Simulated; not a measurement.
# Hg2Br8PdRu2, r2SCAN: a self-consistent calculation at fixed positions

Program: an electronic-structure code (development build), plane waves with its own PAW datasets. The cell is a known structure type with other elements put in, at an estimated volume. It was generated, and needn't be a real material.

## Input

Lengths are in Å, energies in eV and positions fractional. Keys for the starting density, mixing and convergence are left out.

```yaml
crystal:
  lattice:
    - [5.66734991, 3.37558868, 0.0]
    - [5.66734991, -3.37558868, 0.0]
    - [3.3237409, 0.0, -9.15177607]
  atoms:
    - { symbol: Hg, position: [0.1336, 0.1336, 0.6018] }
    - { symbol: Hg, position: [0.8664, 0.8664, 0.3982] }
    - { symbol: Br, position: [0.9191, 0.9191, 0.691] }
    - { symbol: Br, position: [0.0809, 0.0809, 0.309] }
    - { symbol: Br, position: [0.8981, 0.3693, 0.865] }
    - { symbol: Br, position: [0.6307, 0.1019, 0.135] }
    - { symbol: Br, position: [0.1019, 0.6307, 0.135] }
    - { symbol: Br, position: [0.3693, 0.8981, 0.865] }
    - { symbol: Pd, position: [0.0, 0.0, 0.0] }
    - { symbol: Ru, position: [0.3732, 0.3732, 0.8335] }
    - { symbol: Ru, position: [0.6268, 0.6268, 0.1665] }
    - { symbol: Br, position: [0.3472, 0.3472, 0.499] }
    - { symbol: Br, position: [0.6528, 0.6528, 0.501] }
kpoints:
  mp_grid: { grid: [3, 3, 2], shift: [0.0, 0.0, 0.5] }
magnetization:
  spin_polarized: false
scf:
  occupations: { method: gaussian, width: 0.0164 }
  lower_state_search: "off"
hamiltonian:
  pseudopotentials: { kind: paw }
  xc: r2scan
basis:
  ecutwfc: 500
```

## Result

- Free energy: -68758.4503 eV per cell, -5289.1116 eV per atom (its zero depends on the PAW datasets)
- Energy extrapolated to zero smearing: -68758.4477 eV per cell
- Valence electrons: 146
- k-points at the start of the run: 6
- Spin: not polarised

Electrons near each atom are the smooth valence density's integral over a sphere (radii in Å: Hg 1.40, Br 1.40, Pd 1.40, Ru 1.40). The spheres may overlap, only waves up to 11 Å⁻¹ are summed, and the values aren't ionic charges.

| Atom | Electrons |
|---|---|
| Hg 1 | 18.83 |
| Hg 2 | 18.83 |
| Br 3 | 6.27 |
| Br 4 | 6.27 |
| Br 5 | 6.22 |
| Br 6 | 6.22 |
| Br 7 | 6.22 |
| Br 8 | 6.22 |
| Pd 9 | 17.85 |
| Ru 10 | 14.45 |
| Ru 11 | 14.45 |
| Br 12 | 6.24 |
| Br 13 | 6.24 |

Long-wave Fourier components of the smooth valence density, as its integral over the cell times exp(-iG·r), in electrons:

| h k l | d, Å | Re | Im |
|---|---|---|---|
| 0 0 1 | 9.152 | 1.40 | 0.00 |
| 0 1 0 | 5.703 | 24.3 | 0.00 |
| 1 0 0 | 5.703 | 24.3 | 0.00 |
| 1 1 1 | 5.490 | 22.6 | 0.00 |
| 1 1 0 | 5.327 | 10.8 | 0.00 |
| 0 1 1 | 5.293 | 19.2 | 0.00 |
| 1 0 1 | 5.293 | 19.2 | 0.00 |
| 0 0 2 | 4.576 | 11.5 | 0.00 |
| 0 1 -1 | 4.486 | -34.2 | 0.00 |
| 1 0 -1 | 4.486 | -34.2 | 0.00 |
| 1 1 2 | 4.264 | -20.7 | 0.00 |
| 1 1 -1 | 4.043 | 13.0 | 0.00 |
| 0 1 2 | 3.937 | 14.5 | 0.00 |
| 1 0 2 | 3.937 | 14.5 | 0.00 |

This state isn't known to be the ground state.
